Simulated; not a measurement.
# WCs2Cl6Br, r2SCAN: a self-consistent calculation at fixed positions

Program: an electronic-structure code (development build), plane waves with its own PAW datasets. The cell is a crystal's, with a point defect. It was generated, and needn't be a real material.

## Input

Lengths are in Å, energies in eV and positions fractional. Keys for the starting density, mixing and convergence are left out.

```yaml
crystal:
  lattice:
    - [-0.018964, 5.148639, 5.370642]
    - [5.341543, 0.005426, 5.346252]
    - [5.463209, 5.245914, -0.116239]
  atoms:
    - { symbol: W, position: [0.004514, 0.990096, 0.012358] }
    - { symbol: Cs, position: [0.271134, 0.242835, 0.234294] }
    - { symbol: Cs, position: [0.758142, 0.74451, 0.752507] }
    - { symbol: Cl, position: [0.267255, 0.770805, 0.752487] }
    - { symbol: Cl, position: [0.714556, 0.248133, 0.755092] }
    - { symbol: Cl, position: [0.776937, 0.208217, 0.249646] }
    - { symbol: Cl, position: [0.211913, 0.733654, 0.252106] }
    - { symbol: Cl, position: [0.759912, 0.763176, 0.255212] }
    - { symbol: Cl, position: [0.220425, 0.257834, 0.785122] }
    - { symbol: Br, position: [0.428644, 0.526227, 0.475338] }
kpoints:
  mp_grid: { grid: [3, 3, 3], shift: [0.0, 0.0, 0.0] }
magnetization:
  spin_polarized: false
scf:
  occupations: { method: gaussian, width: 0.0212 }
  lower_state_search: "off"
hamiltonian:
  pseudopotentials: { kind: paw }
  xc: r2scan
basis:
  ecutwfc: 500
```

## Result

- Free energy: -31073.3134 eV per cell, -3107.3313 eV per atom (its zero depends on the PAW datasets)
- Energy extrapolated to zero smearing: -31073.3109 eV per cell
- Valence electrons: 81
- k-points at the start of the run: 14
- Spin: not polarised

Electrons near each atom are the smooth valence density's integral over a sphere (radii in Å: W 1.40, Cs 1.40, Cl 1.28, Br 1.40). The spheres may overlap, only waves up to 11 Å⁻¹ are summed, and the values aren't ionic charges.

| Atom | Electrons |
|---|---|
| W 1 | 11.94 |
| Cs 2 | 6.67 |
| Cs 3 | 6.67 |
| Cl 4 | 6.18 |
| Cl 5 | 6.15 |
| Cl 6 | 6.22 |
| Cl 7 | 6.36 |
| Cl 8 | 6.19 |
| Cl 9 | 6.20 |
| Br 10 | 6.16 |

Long-wave Fourier components of the smooth valence density, as its integral over the cell times exp(-iG·r), in electrons:

| h k l | d, Å | Re | Im |
|---|---|---|---|
| 0 0 1 | 6.292 | 8.06 | -1.78 |
| 1 0 0 | 6.138 | 7.80 | -2.52 |
| 1 1 1 | 6.115 | 9.44 | -2.77 |
| 0 1 0 | 6.107 | 7.98 | 1.66 |
| 1 1 0 | 5.415 | 14.7 | 4.95 |
| 0 1 1 | 5.410 | 15.5 | -3.67 |
| 1 0 1 | 5.193 | 14.6 | -2.30 |
| 1 0 -1 | 3.877 | 12.5 | 2.28 |
| 1 1 2 | 3.783 | 11.8 | -2.35 |
| 0 1 -1 | 3.780 | 12.1 | -0.66 |
| 1 2 1 | 3.779 | 12.4 | 6.26 |
| 2 1 1 | 3.717 | 11.6 | -4.12 |
| 1 -1 0 | 3.711 | 11.8 | 1.68 |
| 1 1 -1 | 3.297 | 0.47 | 0.26 |

This state isn't known to be the ground state.
